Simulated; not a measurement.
# Ni4N8Mg2, a composed functional: a self-consistent calculation at fixed positions

Program: an electronic-structure code (development build), plane waves with its own PAW datasets. The cell is a known structure type with other elements put in, then strained and with its atoms displaced. It was generated, and needn't be a real material.

## Input

Lengths are in Å, energies in eV and positions fractional. Keys for the starting density, mixing and convergence are left out.

```yaml
crystal:
  lattice:
    - [0.022225, 4.308704, 4.325472]
    - [4.307884, 0.012977, 4.334719]
    - [4.283532, 4.293599, 0.03733]
  atoms:
    - { symbol: Ni, position: [0.645845, 0.589714, 0.637684], spin: 2.0 }
    - { symbol: Ni, position: [0.151191, 0.603991, 0.638943], spin: 2.0 }
    - { symbol: Ni, position: [0.641245, 0.626682, 0.12755], spin: 2.0 }
    - { symbol: Ni, position: [0.619744, 0.131155, 0.620972], spin: 2.0 }
    - { symbol: "N", position: [0.382875, 0.383636, 0.386791] }
    - { symbol: "N", position: [0.365247, 0.887012, 0.869501] }
    - { symbol: "N", position: [0.383893, 0.390983, 0.859008] }
    - { symbol: "N", position: [0.855237, 0.389652, 0.866875] }
    - { symbol: "N", position: [0.863013, 0.379288, 0.368363] }
    - { symbol: "N", position: [0.872, 0.860585, 0.881872] }
    - { symbol: "N", position: [0.37944, 0.875803, 0.372602] }
    - { symbol: "N", position: [0.89131, 0.868142, 0.375243] }
    - { symbol: Mg, position: [0.007211, 0.99067, 0.006116] }
    - { symbol: Mg, position: [0.245978, 0.267339, 0.235958] }
kpoints:
  mp_grid: { grid: [4, 4, 4], shift: [0.0, 0.0, 0.0] }
magnetization:
  spin_polarized: true
scf:
  occupations: { method: gaussian, width: 0.2325 }
hamiltonian:
  pseudopotentials: { kind: paw }
  xc: { exchange: { pbe: 0.26, rpw86: 0.74 }, correlation: pbe }
basis:
  ecutwfc: 420
```

## Result

- Free energy: -30388.8774 eV per cell, -2170.6341 eV per atom (its zero depends on the PAW datasets)
- Energy extrapolated to zero smearing: -30388.7779 eV per cell
- Valence electrons: 132
- k-points at the start of the run: 36
- Spin: collinear, with every site's spin moment under 0.01 μB

Electrons near each atom are the smooth valence density's integral over a sphere (radii in Å: Ni 1.38, N 1.02, Mg 1.40). The spheres may overlap, only waves up to 11 Å⁻¹ are summed, and the values aren't ionic charges.

| Atom | Electrons |
|---|---|
| Ni 1 | 17.84 |
| Ni 2 | 17.77 |
| Ni 3 | 17.78 |
| Ni 4 | 17.65 |
| N 5 | 4.60 |
| N 6 | 4.59 |
| N 7 | 4.71 |
| N 8 | 4.63 |
| N 9 | 4.66 |
| N 10 | 4.60 |
| N 11 | 4.52 |
| N 12 | 4.56 |
| Mg 13 | 10.63 |
| Mg 14 | 10.21 |

Long-wave Fourier components of the smooth valence density, as its integral over the cell times exp(-iG·r), in electrons:

| h k l | d, Å | Re | Im |
|---|---|---|---|
| 1 1 1 | 4.989 | -17.3 | -12.0 |
| 0 1 0 | 4.970 | -19.8 | 10.9 |
| 1 0 0 | 4.955 | -14.0 | 14.5 |
| 0 0 1 | 4.932 | -12.2 | 15.5 |
| 1 1 0 | 4.311 | 1.30 | 0.88 |
| 1 0 1 | 4.295 | 3.94 | -1.89 |
| 0 1 1 | 4.284 | 3.95 | 0.50 |
| 1 2 1 | 3.056 | 14.8 | -5.31 |
| 2 1 1 | 3.053 | 14.6 | 2.00 |
| 1 -1 0 | 3.034 | 14.1 | -4.77 |
| 0 1 -1 | 3.033 | 13.3 | 8.06 |
| 1 1 2 | 3.032 | 14.2 | 2.83 |
| 1 0 -1 | 3.023 | 14.4 | 2.18 |
| 2 2 1 | 2.610 | 26.6 | -23.7 |

This state isn't known to be the ground state.
